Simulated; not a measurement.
# Cs2Pb6Mn2, r2SCAN: a self-consistent calculation at fixed positions

Program: an electronic-structure code (development build), plane waves with its own PAW datasets. The cell is a known structure type with other elements put in, at an estimated volume. It was generated, and needn't be a real material.

## Input

Lengths are in Å, energies in eV and positions fractional. Keys for the starting density, mixing and convergence are left out.

```yaml
crystal:
  lattice:
    - [7.524354, 0.0, 0.0]
    - [-3.762177, 6.516283, 0.0]
    - [0.0, 0.0, 6.392485]
  atoms:
    - { symbol: Cs, position: [0.3333, 0.6667, 0.75] }
    - { symbol: Cs, position: [0.6666, 0.3333, 0.25] }
    - { symbol: Pb, position: [0.1653, 0.8347, 0.25] }
    - { symbol: Pb, position: [0.3306, 0.1653, 0.75] }
    - { symbol: Pb, position: [0.1653, 0.3306, 0.25] }
    - { symbol: Pb, position: [0.8347, 0.1653, 0.75] }
    - { symbol: Pb, position: [0.6694, 0.8347, 0.25] }
    - { symbol: Pb, position: [0.8347, 0.6694, 0.75] }
    - { symbol: Mn, position: [0.0, 0.0, 0.0] }
    - { symbol: Mn, position: [0.0, 0.0, 0.5] }
kpoints:
  mp_grid: { grid: [3, 3, 3], shift: [0.0, 0.0, 0.0] }
magnetization:
  spin_polarized: false
scf:
  occupations: { method: fermi_dirac }
  lower_state_search: "off"
hamiltonian:
  pseudopotentials: { kind: paw }
  xc: r2scan
basis:
  ecutwfc: 500
```

## Result

- Free energy: -90701.7364 eV per cell, -9070.1736 eV per atom (its zero depends on the PAW datasets)
- Energy extrapolated to zero smearing: -90701.5513 eV per cell
- Valence electrons: 132
- k-points at the start of the run: 8
- Spin: not polarised

Electrons near each atom are the smooth valence density's integral over a sphere (radii in Å: Cs 1.40, Pb 1.40, Mn 1.40). The spheres may overlap, only waves up to 11 Å⁻¹ are summed, and the values aren't ionic charges.

| Atom | Electrons |
|---|---|
| Cs 1 | 6.72 |
| Cs 2 | 6.72 |
| Pb 3 | 12.06 |
| Pb 4 | 12.06 |
| Pb 5 | 12.06 |
| Pb 6 | 12.06 |
| Pb 7 | 12.06 |
| Pb 8 | 12.06 |
| Mn 9 | 14.54 |
| Mn 10 | 14.54 |

Long-wave Fourier components of the smooth valence density, as its integral over the cell times exp(-iG·r), in electrons:

| h k l | d, Å | Re | Im |
|---|---|---|---|
| 0 1 0 | 6.516 | 33.5 | 0.00 |
| 1 0 0 | 6.516 | 33.4 | 0.00 |
| 1 -1 0 | 6.516 | 33.4 | 0.00 |
| 0 1 1 | 4.563 | 8.50 | 0.00 |
| 0 1 -1 | 4.563 | -8.50 | 0.00 |
| 1 0 1 | 4.563 | -8.50 | 0.00 |
| 1 0 -1 | 4.563 | 8.50 | 0.00 |
| 1 -1 1 | 4.563 | 8.50 | 0.00 |
| 1 -1 -1 | 4.563 | -8.50 | 0.00 |
| 1 1 0 | 3.762 | 13.9 | 0.00 |
| 1 -2 0 | 3.762 | 13.9 | 0.00 |
| 2 -1 0 | 3.762 | 13.9 | 0.01 |
| 0 2 0 | 3.258 | -6.08 | 0.00 |
| 2 0 0 | 3.258 | -6.08 | 0.00 |

This state isn't known to be the ground state.
